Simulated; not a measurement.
# Co3SmB2, PBE: a self-consistent calculation at fixed positions

Program: an electronic-structure code (development build), plane waves with its own PAW datasets. The cell matches entry 1540132 of the Crystallography Open Database, at 1.033 times its volume per atom.

## Input

Lengths are in Å, energies in eV and positions fractional. Keys for the starting density, mixing and convergence are left out.

```yaml
crystal:
  lattice:
    - [5.16496767, 0.0, 0.0]
    - [-2.58248383, 4.4729934, 0.0]
    - [0.0, 0.0, 3.02721686]
  atoms:
    - { symbol: Co, position: [0.5, 0.0, 0.5], spin: 3.0 }
    - { symbol: Co, position: [0.5, 0.5, 0.5], spin: -3.0 }
    - { symbol: Co, position: [0.0, 0.5, 0.5], spin: 3.0 }
    - { symbol: Sm, position: [0.0, 0.0, 0.0], spin: -5.0 }
    - { symbol: B, position: [0.3333, 0.6667, 0.0] }
    - { symbol: B, position: [0.6666, 0.3333, 0.0] }
kpoints:
  mp_grid: { grid: [4, 4, 6], shift: [0.0, 0.0, 0.0] }
magnetization:
  spin_polarized: true
scf:
  occupations: { method: fermi_dirac }
hamiltonian:
  pseudopotentials: { kind: paw }
  xc: pbe
basis:
  ecutwfc: 420
```

## Result

- Free energy: -23936.9670 eV per cell, -3989.4945 eV per atom (its zero depends on the PAW datasets)
- Energy extrapolated to zero smearing: -23936.7981 eV per cell
- Valence electrons: 73
- k-points at the start of the run: 40
- Spin: collinear
- Total spin moment of the cell: about -4.7 μB

Electrons near each atom are the smooth valence density's integral over a sphere (radii in Å: Co 1.39, Sm 1.40, B 1.15). The spheres may overlap, only waves up to 11 Å⁻¹ are summed, and the values aren't ionic charges. The spin moments are the program's own, from other spheres that don't overlap.

| Atom | Electrons | Spin moment, μB |
|---|---|---|
| Co 1 | 17.17 | 0.33 |
| Co 2 | 17.17 | 0.33 |
| Co 3 | 17.17 | 0.33 |
| Sm 4 | 13.88 | -5.41 |
| B 5 | 2.87 | -0.01 |
| B 6 | 2.87 | -0.01 |

Long-wave Fourier components of the smooth valence density, as its integral over the cell times exp(-iG·r), in electrons:

| h k l | d, Å | Re | Im |
|---|---|---|---|
| 0 1 0 | 4.473 | -5.05 | 0.00 |
| 1 0 0 | 4.473 | -5.05 | 0.00 |
| 1 -1 0 | 4.473 | -5.05 | 0.00 |
| 0 0 1 | 3.027 | -26.4 | 0.00 |
| 1 1 0 | 2.583 | -2.23 | 0.00 |
| 1 -2 0 | 2.583 | -2.23 | 0.00 |
| 2 -1 0 | 2.583 | -2.23 | 0.00 |
| 0 1 1 | 2.507 | 17.5 | 0.00 |
| 0 1 -1 | 2.507 | 17.5 | 0.00 |
| 1 0 1 | 2.507 | 17.5 | 0.00 |
| 1 0 -1 | 2.507 | 17.5 | 0.00 |
| 1 -1 1 | 2.507 | 17.5 | 0.00 |
| 1 -1 -1 | 2.507 | 17.5 | 0.00 |
| 0 2 0 | 2.236 | 36.7 | 0.00 |

This state isn't known to be the ground state. An open f shell has many self-consistent states, and a run often ends in a higher one.
